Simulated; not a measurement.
# Cu2O2S2La2, r2SCAN: a self-consistent calculation at fixed positions

Program: an electronic-structure code (development build), plane waves with its own PAW datasets. The cell is a known structure type with other elements put in, then strained and with its atoms displaced. It was generated, and needn't be a real material.

## Input

Lengths are in Å, energies in eV and positions fractional. Keys for the starting density, mixing and convergence are left out.

```yaml
crystal:
  lattice:
    - [3.80935, 0.03057, -0.018953]
    - [0.03057, 3.73367, -0.045538]
    - [-0.042301, -0.101634, 8.642831]
  atoms:
    - { symbol: Cu, position: [0.715187, 0.282375, 0.50275] }
    - { symbol: Cu, position: [0.199324, 0.750077, 0.50751] }
    - { symbol: O, position: [0.772513, 0.267248, 0.994536] }
    - { symbol: O, position: [0.227217, 0.736123, 0.006274] }
    - { symbol: S, position: [0.190681, 0.224176, 0.681877] }
    - { symbol: S, position: [0.743069, 0.764465, 0.320445] }
    - { symbol: La, position: [0.216835, 0.263451, 0.136853] }
    - { symbol: La, position: [0.748842, 0.733459, 0.833863] }
kpoints:
  mp_grid: { grid: [5, 5, 2], shift: [0.5, 0.5, 0.0] }
magnetization:
  spin_polarized: true
scf:
  occupations: { method: fermi_dirac }
hamiltonian:
  pseudopotentials: { kind: paw }
  xc: r2scan
basis:
  ecutwfc: 500
```

## Result

- Free energy: -28751.8622 eV per cell, -3593.9828 eV per atom (its zero depends on the PAW datasets)
- Energy extrapolated to zero smearing: -28751.8622 eV per cell
- Valence electrons: 84
- k-points at the start of the run: 26
- Spin: collinear, with every site's spin moment under 0.01 μB

Electrons near each atom are the smooth valence density's integral over a sphere (radii in Å: Cu 1.40, O 0.95, S 1.32, La 1.40). The spheres may overlap, only waves up to 11 Å⁻¹ are summed, and the values aren't ionic charges.

| Atom | Electrons |
|---|---|
| Cu 1 | 18.67 |
| Cu 2 | 18.73 |
| O 3 | 5.85 |
| O 4 | 5.84 |
| S 5 | 5.59 |
| S 6 | 5.48 |
| La 7 | 8.63 |
| La 8 | 8.39 |

Long-wave Fourier components of the smooth valence density, as the integral over the cell of the density times exp(-iG·r), in electrons:

| h k l | d, Å | Re | Im |
|---|---|---|---|
| 0 0 1 | 8.641 | -18.4 | 2.15 |
| 0 0 2 | 4.320 | 34.2 | -2.91 |
| 1 0 0 | 3.809 | 5.33 | 0.77 |
| 0 1 0 | 3.732 | -4.35 | 0.34 |
| 1 0 -1 | 3.498 | 2.47 | -1.89 |
| 1 0 1 | 3.473 | -2.17 | -0.71 |
| 0 1 -1 | 3.457 | 3.61 | -1.17 |
| 0 1 1 | 3.397 | -1.00 | -1.09 |
| 0 0 3 | 2.880 | -21.8 | 0.63 |
| 1 0 -2 | 2.871 | 14.0 | 0.97 |
| 0 1 -2 | 2.858 | 5.14 | -0.92 |
| 1 0 2 | 2.844 | -9.80 | -2.71 |
| 0 1 2 | 2.792 | -12.4 | -0.94 |
| 1 1 0 | 2.688 | 24.7 | 2.67 |

This state isn't known to be the ground state.
